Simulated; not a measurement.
# Pb2O6Rb4, a composed functional: a self-consistent calculation at fixed positions

Program: an electronic-structure code (development build), plane waves with its own PAW datasets. The cell is a slab in vacuum. It was generated, and needn't be a real material.

## Input

Lengths are in Å, energies in eV and positions fractional. Keys for the starting density, mixing and convergence are left out.

```yaml
crystal:
  lattice:
    - [6.555416, 0.0, 0.0]
    - [2.374904, -6.390395, 0.0]
    - [0.0, 0.0, 21.63567219]
  atoms:
    - { symbol: Pb, position: [0.896993, 0.097714, 0.53456484] }
    - { symbol: Pb, position: [0.066576, 0.930634, 0.39343802] }
    - { symbol: O, position: [0.116781, 0.132338, 0.59801466] }
    - { symbol: O, position: [0.867146, 0.885115, 0.4598179] }
    - { symbol: O, position: [0.858753, 0.92531, 0.6071303] }
    - { symbol: O, position: [0.092858, 0.146937, 0.46012584] }
    - { symbol: O, position: [0.596942, 0.407962, 0.54611566] }
    - { symbol: O, position: [0.393071, 0.614055, 0.41939211] }
    - { symbol: Rb, position: [0.200879, 0.496364, 0.53853723] }
    - { symbol: Rb, position: [0.797298, 0.515352, 0.3928697] }
    - { symbol: Rb, position: [0.494486, 0.828179, 0.53557463] }
    - { symbol: Rb, position: [0.479715, 0.228011, 0.397705] }
kpoints:
  mp_grid: { grid: [3, 3, 1], shift: [0.5, 0.5, 0.0] }
magnetization:
  spin_polarized: false
scf:
  occupations: { method: fermi_dirac, width: 0.0187 }
  lower_state_search: "off"
hamiltonian:
  pseudopotentials: { kind: paw }
  xc: { exchange: r2scan, correlation: pbesol }
efield:
  axis: 3
  dipole_correction: true
basis:
  ecutwfc: 500
```

## Result

- Free energy: -40421.6763 eV per cell, -3368.4730 eV per atom (its zero depends on the PAW datasets)
- Energy extrapolated to zero smearing: -40421.6577 eV per cell
- Valence electrons: 100
- k-points at the start of the run: 5
- Spin: not polarised

Electrons near each atom are the smooth valence density's integral over a sphere (radii in Å: Pb 1.40, O 0.95, Rb 1.40). The spheres may overlap, only waves up to 11 Å⁻¹ are summed, and the values aren't ionic charges.

| Atom | Electrons |
|---|---|
| Pb 1 | 12.20 |
| Pb 2 | 12.16 |
| O 3 | 5.45 |
| O 4 | 5.69 |
| O 5 | 5.44 |
| O 6 | 5.67 |
| O 7 | 5.47 |
| O 8 | 5.52 |
| Rb 9 | 7.50 |
| Rb 10 | 7.50 |
| Rb 11 | 7.48 |
| Rb 12 | 7.50 |

Long-wave Fourier components of the smooth valence density, as its integral over the cell times exp(-iG·r), in electrons:

| h k l | d, Å | Re | Im |
|---|---|---|---|
| 0 0 1 | 21.636 | -87.5 | -9.06 |
| 0 0 2 | 10.818 | 55.8 | 12.0 |
| 0 0 3 | 7.212 | -18.6 | -6.79 |
| 0 1 0 | 6.390 | 17.8 | -3.68 |
| 1 0 0 | 6.145 | 17.2 | 2.39 |
| 0 1 1 | 6.129 | -12.3 | 6.13 |
| 0 1 -1 | 6.129 | -18.1 | 1.07 |
| 1 0 1 | 5.911 | -16.7 | -1.55 |
| 1 0 -1 | 5.911 | -12.3 | -2.84 |
| 0 1 2 | 5.502 | 3.63 | -7.00 |
| 0 1 -2 | 5.502 | 13.9 | 0.36 |
| 1 1 0 | 5.486 | 26.0 | 0.56 |
| 0 0 4 | 5.409 | -10.2 | -3.87 |
| 1 0 2 | 5.343 | 11.5 | 0.94 |

This state isn't known to be the ground state.
